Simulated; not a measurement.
# F6AgHg, a composed functional: a self-consistent calculation at fixed positions

Program: an electronic-structure code (development build), plane waves with its own PAW datasets. The cell is a known structure type with other elements put in, then strained and with its atoms displaced. It was generated, and needn't be a real material.

## Input

Lengths are in Å, energies in eV and positions fractional. Keys for the starting density, mixing and convergence are left out.

```yaml
crystal:
  lattice:
    - [5.379156, 0.069088, 0.121642]
    - [-2.629746, 4.704628, -0.042085]
    - [0.072906, -3.139384, 4.997597]
  atoms:
    - { symbol: F, position: [0.223746, 0.818858, 0.834277] }
    - { symbol: F, position: [0.874528, 0.151518, 0.780844] }
    - { symbol: F, position: [0.608581, 0.528653, 0.779874] }
    - { symbol: F, position: [0.748692, 0.136382, 0.224412] }
    - { symbol: F, position: [0.040781, 0.843491, 0.196029] }
    - { symbol: F, position: [0.423405, 0.467893, 0.229094] }
    - { symbol: Ag, position: [0.002046, 0.016182, 0.037888] }
    - { symbol: Hg, position: [0.460214, 0.969945, 0.493715] }
kpoints:
  mp_grid: { grid: [4, 5, 4], shift: [0.0, 0.0, 0.5] }
magnetization:
  spin_polarized: false
scf:
  occupations: { method: fermi_dirac }
  lower_state_search: "off"
hamiltonian:
  pseudopotentials: { kind: paw }
  xc:
    exchange: { pbe: { weight: 1.0, kappa: 1.063, mu: 0.1835 } }
    correlation: pbe
basis:
  ecutwfc: 420
```

## Result

- Free energy: -26148.5105 eV per cell, -3268.5638 eV per atom (its zero depends on the PAW datasets)
- Energy extrapolated to zero smearing: -26148.4497 eV per cell
- Valence electrons: 81
- k-points at the start of the run: 40
- Spin: not polarised

Electrons near each atom are the smooth valence density's integral over a sphere (radii in Å: F 0.96, Ag 1.40, Hg 1.40). The spheres may overlap, only waves up to 11 Å⁻¹ are summed, and the values aren't ionic charges.

| Atom | Electrons |
|---|---|
| F 1 | 6.60 |
| F 2 | 6.59 |
| F 3 | 6.57 |
| F 4 | 6.66 |
| F 5 | 6.82 |
| F 6 | 6.59 |
| Ag 7 | 19.00 |
| Hg 8 | 18.20 |

Long-wave Fourier components of the smooth valence density, as its integral over the cell times exp(-iG·r), in electrons:

| h k l | d, Å | Re | Im |
|---|---|---|---|
| 0 0 1 | 5.006 | 8.72 | -4.83 |
| 1 0 0 | 4.565 | 0.92 | 0.00 |
| 0 1 -1 | 4.509 | 3.44 | 4.09 |
| 1 -1 0 | 4.377 | 2.03 | -0.05 |
| 0 1 0 | 4.020 | 30.5 | 2.19 |
| 1 -1 1 | 4.001 | 28.1 | -6.07 |
| 1 0 -1 | 3.924 | 31.1 | 4.54 |
| 1 0 1 | 3.003 | 24.3 | -0.46 |
| 0 1 -2 | 2.933 | 25.5 | 8.40 |
| 1 -1 -1 | 2.866 | 22.2 | 4.99 |
| 1 1 -1 | 2.753 | 13.0 | 5.35 |
| 1 -2 1 | 2.694 | 5.25 | -1.15 |
| 2 -1 0 | 2.687 | 5.96 | 3.17 |
| 1 -1 2 | 2.561 | -4.28 | -10.7 |

This state isn't known to be the ground state.
